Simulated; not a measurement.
# Rb4Mn2Na2O8, a composed functional +U: a self-consistent calculation at fixed positions

Program: an electronic-structure code (development build), plane waves with its own PAW datasets. The cell is strained, with displaced atoms. It was generated, and needn't be a real material.

## Input

Lengths are in Å, energies in eV and positions fractional. Keys for the starting density, mixing and convergence are left out.

```yaml
crystal:
  lattice:
    - [5.830984, 0.001173, 0.012369]
    - [0.001188, 5.898613, -0.029163]
    - [-0.287333, -0.03879, 7.808399]
  atoms:
    - { symbol: Rb, position: [0.298716, 0.229622, 0.507898] }
    - { symbol: Rb, position: [0.71682, 0.757511, 0.5018] }
    - { symbol: Rb, position: [0.847444, 0.239813, 0.810077] }
    - { symbol: Rb, position: [0.142713, 0.766278, 0.170932] }
    - { symbol: Mn, position: [0.777249, 0.250392, 0.255405] }
    - { symbol: Mn, position: [0.204773, 0.756599, 0.741081] }
    - { symbol: Na, position: [0.368014, 0.253003, 0.024059] }
    - { symbol: Na, position: [0.624624, 0.752045, 0.989116] }
    - { symbol: O, position: [0.798144, 0.254491, 0.45443] }
    - { symbol: O, position: [0.191708, 0.739401, 0.536192] }
    - { symbol: O, position: [0.051947, 0.238313, 0.185028] }
    - { symbol: O, position: [0.956936, 0.744159, 0.821654] }
    - { symbol: O, position: [0.645004, 0.010265, 0.184027] }
    - { symbol: O, position: [0.35629, 0.525679, 0.817219] }
    - { symbol: O, position: [0.343339, 0.961771, 0.815807] }
    - { symbol: O, position: [0.61993, 0.469519, 0.171303] }
kpoints:
  mp_grid: { grid: [3, 3, 3], shift: [0.5, 0.0, 0.0] }
magnetization:
  spin_polarized: false
scf:
  occupations: { method: fermi_dirac, width: 0.0459 }
  lower_state_search: "off"
hamiltonian:
  pseudopotentials: { kind: paw }
  xc: { exchange: { rpw86: 0.25, slater: 0.75 }, correlation: pbesol }
  hubbard:
    projectors: all-electron-ortho-atomic
    sites: [{ species: Mn, l: d, u_eff: 2.52 }]
basis:
  ecutwfc: 420
```

## Result

- Free energy: -27784.4758 eV per cell, -1736.5297 eV per atom (its zero depends on the PAW datasets)
- Energy extrapolated to zero smearing: -27784.4010 eV per cell
- Valence electrons: 132
- k-points at the start of the run: 14
- Spin: not polarised

Electrons near each atom are the smooth valence density's integral over a sphere (radii in Å: Rb 1.40, Mn 1.40, Na 1.40, O 0.95). The spheres may overlap, only waves up to 11 Å⁻¹ are summed, and the values aren't ionic charges.

| Atom | Electrons |
|---|---|
| Rb 1 | 7.47 |
| Rb 2 | 7.47 |
| Rb 3 | 7.45 |
| Rb 4 | 7.46 |
| Mn 5 | 17.85 |
| Mn 6 | 18.64 |
| Na 7 | 8.54 |
| Na 8 | 8.57 |
| O 9 | 5.78 |
| O 10 | 5.72 |
| O 11 | 5.62 |
| O 12 | 5.74 |
| O 13 | 5.65 |
| O 14 | 5.61 |
| O 15 | 5.80 |
| O 16 | 5.64 |

Eigenvalues of the Hubbard occupation matrices (for one spin):

- Mn 5 3d: 0.40 0.41 0.43 0.68 0.75
- Mn 6 3d: 0.42 0.44 0.44 0.65 0.72

Long-wave Fourier components of the smooth valence density, as its integral over the cell times exp(-iG·r), in electrons:

| h k l | d, Å | Re | Im |
|---|---|---|---|
| 0 0 1 | 7.809 | 9.97 | -0.18 |
| 0 1 0 | 5.898 | 2.46 | 0.83 |
| 1 0 0 | 5.827 | -0.09 | -0.52 |
| 1 0 -1 | 4.750 | -38.6 | -2.96 |
| 0 1 -1 | 4.729 | 30.4 | 1.33 |
| 0 1 1 | 4.684 | -31.5 | 0.22 |
| 1 0 1 | 4.595 | 19.6 | 1.55 |
| 1 1 0 | 4.146 | 21.3 | 1.54 |
| 1 -1 0 | 4.145 | -18.4 | -2.41 |
| 0 0 2 | 3.904 | -15.9 | -2.92 |
| 1 1 -1 | 3.711 | 0.04 | -0.75 |
| 1 -1 -1 | 3.689 | 1.78 | 2.20 |
| 1 -1 1 | 3.635 | 15.2 | -0.56 |
| 1 1 1 | 3.615 | -11.5 | -0.01 |

This state isn't known to be the ground state.
